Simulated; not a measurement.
# Cl8Sm4, a composed functional: a self-consistent calculation at fixed positions

Program: an electronic-structure code (development build), plane waves with its own PAW datasets. The cell matches entry 1530414 of the Crystallography Open Database, at 1.038 times its volume per atom.

## Input

Lengths are in Å, energies in eV and positions fractional. Keys for the starting density, mixing and convergence are left out.

```yaml
crystal:
  lattice:
    - [9.121642, 0.0, 0.0]
    - [0.0, 7.65655, 0.0]
    - [0.0, 0.0, 4.563352]
  atoms:
    - { symbol: Cl, position: [0.832, 0.0245, 0.25] }
    - { symbol: Cl, position: [0.168, 0.9755, 0.75] }
    - { symbol: Cl, position: [0.332, 0.4755, 0.75] }
    - { symbol: Cl, position: [0.668, 0.5245, 0.25] }
    - { symbol: Cl, position: [0.4288, 0.1439, 0.25] }
    - { symbol: Cl, position: [0.5712, 0.8561, 0.75] }
    - { symbol: Cl, position: [0.9288, 0.3561, 0.75] }
    - { symbol: Cl, position: [0.0712, 0.6439, 0.25] }
    - { symbol: Sm, position: [0.11607, 0.24978, 0.25] }
    - { symbol: Sm, position: [0.88393, 0.75022, 0.75] }
    - { symbol: Sm, position: [0.61607, 0.25022, 0.75] }
    - { symbol: Sm, position: [0.38393, 0.74978, 0.25] }
kpoints:
  mp_grid: { grid: [2, 3, 4], shift: [0.5, 0.0, 0.0] }
magnetization:
  spin_polarized: false
scf:
  occupations: { method: fermi_dirac }
  lower_state_search: "off"
hamiltonian:
  pseudopotentials: { kind: paw }
  xc: { exchange: b88, correlation: pbe }
basis:
  ecutwfc: 420
```

## Result

- Free energy: -41763.6164 eV per cell, -3480.3014 eV per atom (its zero depends on the PAW datasets)
- Energy extrapolated to zero smearing: -41761.9783 eV per cell
- Valence electrons: 120
- k-points at the start of the run: 6
- Spin: not polarised

Electrons near each atom are the smooth valence density's integral over a sphere (radii in Å: Cl 1.28, Sm 1.40). The spheres may overlap, only waves up to 11 Å⁻¹ are summed, and the values aren't ionic charges.

| Atom | Electrons |
|---|---|
| Cl 1 | 6.21 |
| Cl 2 | 6.21 |
| Cl 3 | 6.21 |
| Cl 4 | 6.21 |
| Cl 5 | 6.26 |
| Cl 6 | 6.26 |
| Cl 7 | 6.26 |
| Cl 8 | 6.26 |
| Sm 9 | 13.67 |
| Sm 10 | 13.67 |
| Sm 11 | 13.67 |
| Sm 12 | 13.67 |

Long-wave Fourier components of the smooth valence density, as its integral over the cell times exp(-iG·r), in electrons:

| h k l | d, Å | Re | Im |
|---|---|---|---|
| 1 1 0 | 5.864 | -1.61 | 0.00 |
| 1 -1 0 | 5.864 | -1.61 | 0.00 |
| 2 0 0 | 4.561 | 7.67 | 0.00 |
| 1 0 1 | 4.081 | -20.9 | 0.00 |
| 1 0 -1 | 4.081 | 20.9 | 0.00 |
| 2 1 0 | 3.918 | -28.7 | 0.00 |
| 2 -1 0 | 3.918 | 28.7 | 0.00 |
| 0 2 0 | 3.828 | -29.1 | 0.00 |
| 1 1 1 | 3.602 | -19.3 | 0.00 |
| 1 1 -1 | 3.602 | 19.3 | 0.00 |
| 1 -1 1 | 3.602 | 19.3 | 0.00 |
| 1 -1 -1 | 3.602 | -19.3 | 0.00 |
| 1 2 0 | 3.530 | -2.87 | 0.00 |
| 1 -2 0 | 3.530 | 2.87 | 0.00 |

This state isn't known to be the ground state.
